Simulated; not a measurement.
# Os2V6, PBE: a self-consistent calculation at fixed positions

Program: an electronic-structure code (development build), plane waves with its own PAW datasets. The cell is a known structure type with other elements put in, at an estimated volume. It was generated, and needn't be a real material.

## Input

Lengths are in Å, energies in eV and positions fractional. Keys for the starting density, mixing and convergence are left out.

```yaml
crystal:
  lattice:
    - [4.735626, 0.0, 0.0]
    - [0.0, 4.735626, 0.0]
    - [0.0, 0.0, 4.735626]
  atoms:
    - { symbol: Os, position: [0.0, 0.0, 0.0] }
    - { symbol: Os, position: [0.5, 0.5, 0.5] }
    - { symbol: V, position: [0.25, 0.0, 0.5] }
    - { symbol: V, position: [0.5, 0.75, 0.0] }
    - { symbol: V, position: [0.75, 0.0, 0.5] }
    - { symbol: V, position: [0.5, 0.25, 0.0] }
    - { symbol: V, position: [0.0, 0.5, 0.75] }
    - { symbol: V, position: [0.0, 0.5, 0.25] }
kpoints:
  mp_grid: { grid: [4, 4, 4], shift: [0.5, 0.5, 0.5] }
magnetization:
  spin_polarized: false
scf:
  occupations: { method: fermi_dirac, width: 0.0481 }
  lower_state_search: "off"
hamiltonian:
  pseudopotentials: { kind: paw }
  xc: pbe
basis:
  ecutwfc: 420
```

## Result

- Free energy: -40246.0869 eV per cell, -5030.7609 eV per atom (its zero depends on the PAW datasets)
- Energy extrapolated to zero smearing: -40246.0549 eV per cell
- Valence electrons: 110
- k-points at the start of the run: 4
- Spin: not polarised

Electrons near each atom are the smooth valence density's integral over a sphere (radii in Å: Os 1.40, V 1.40). The spheres may overlap, only waves up to 11 Å⁻¹ are summed, and the values aren't ionic charges.

| Atom | Electrons |
|---|---|
| Os 1 | 15.16 |
| Os 2 | 15.16 |
| V 3 | 12.69 |
| V 4 | 12.69 |
| V 5 | 12.69 |
| V 6 | 12.69 |
| V 7 | 12.69 |
| V 8 | 12.69 |

Long-wave Fourier components of the smooth valence density, as its integral over the cell times exp(-iG·r), in electrons:

| h k l | d, Å | Re | Im |
|---|---|---|---|
| 0 1 1 | 3.349 | 2.10 | 0.00 |
| 0 1 -1 | 3.349 | 2.10 | 0.00 |
| 1 0 1 | 3.349 | 2.10 | 0.00 |
| 1 0 -1 | 3.349 | 2.10 | 0.00 |
| 1 1 0 | 3.349 | 2.10 | 0.00 |
| 1 -1 0 | 3.349 | 2.10 | 0.00 |
| 0 0 2 | 2.368 | 27.2 | 0.00 |
| 0 2 0 | 2.368 | 27.2 | 0.00 |
| 2 0 0 | 2.368 | 27.2 | 0.00 |
| 0 1 2 | 2.118 | 24.2 | 0.00 |
| 0 1 -2 | 2.118 | 24.2 | 0.00 |
| 0 2 1 | 2.118 | -24.2 | 0.00 |
| 0 2 -1 | 2.118 | -24.2 | 0.00 |
| 1 0 2 | 2.118 | -24.2 | 0.00 |

This state isn't known to be the ground state.
